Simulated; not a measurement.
# Ni2CB2La, BLYP: a self-consistent calculation at fixed positions

Program: an electronic-structure code (development build), plane waves with its own PAW datasets. The cell is a known structure type with other elements put in, at an estimated volume. It was generated, and needn't be a real material.

## Input

Lengths are in Å, energies in eV and positions fractional. Keys for the starting density, mixing and convergence are left out.

```yaml
crystal:
  lattice:
    - [0.0, 3.720617, 0.0]
    - [3.720617, 0.0, 0.0]
    - [1.860308, 1.860308, -5.005771]
  atoms:
    - { symbol: Ni, position: [0.75, 0.25, 0.5] }
    - { symbol: Ni, position: [0.25, 0.75, 0.5] }
    - { symbol: C, position: [0.0, 0.0, 0.0] }
    - { symbol: B, position: [0.145, 0.145, 0.71] }
    - { symbol: B, position: [0.855, 0.855, 0.29] }
    - { symbol: La, position: [0.5, 0.5, 0.0] }
kpoints:
  mp_grid: { grid: [5, 5, 4], shift: [0.0, 0.0, 0.5] }
magnetization:
  spin_polarized: false
scf:
  occupations: { method: fermi_dirac }
  lower_state_search: "off"
hamiltonian:
  pseudopotentials: { kind: paw }
  xc: blyp
total_charge: -2
basis:
  ecutwfc: 420
```

## Result

- Free energy: -18501.1471 eV per cell, -3083.5245 eV per atom (its zero depends on the PAW datasets)
- Energy extrapolated to zero smearing: -18501.1007 eV per cell
- Valence electrons: 59
- k-points at the start of the run: 30
- Spin: not polarised

Electrons near each atom are the smooth valence density's integral over a sphere (radii in Å: Ni 1.38, C 1.06, B 1.15, La 1.40). The spheres may overlap, only waves up to 11 Å⁻¹ are summed, and the values aren't ionic charges.

| Atom | Electrons |
|---|---|
| Ni 1 | 18.37 |
| Ni 2 | 18.37 |
| C 3 | 4.49 |
| B 4 | 3.61 |
| B 5 | 3.61 |
| La 6 | 8.82 |

Long-wave Fourier components of the smooth valence density, as its integral over the cell times exp(-iG·r), in electrons:

| h k l | d, Å | Re | Im |
|---|---|---|---|
| 0 0 1 | 5.006 | -22.7 | 0.00 |
| 0 1 1 | 3.488 | -0.19 | 0.00 |
| 1 0 1 | 3.488 | -0.19 | 0.00 |
| 0 1 0 | 3.488 | -0.19 | 0.00 |
| 1 0 0 | 3.488 | -0.19 | 0.00 |
| 1 -1 0 | 2.631 | -17.9 | 0.00 |
| 1 1 1 | 2.631 | -17.9 | 0.00 |
| 0 0 2 | 2.503 | 27.7 | 0.00 |
| 0 1 2 | 2.484 | -2.66 | 0.00 |
| 0 1 -1 | 2.484 | -2.66 | 0.00 |
| 1 0 2 | 2.484 | -2.66 | 0.00 |
| 1 0 -1 | 2.484 | -2.66 | 0.00 |
| 1 1 2 | 2.329 | 27.3 | 0.00 |
| 1 -1 1 | 2.329 | 27.3 | 0.00 |

This state isn't known to be the ground state.
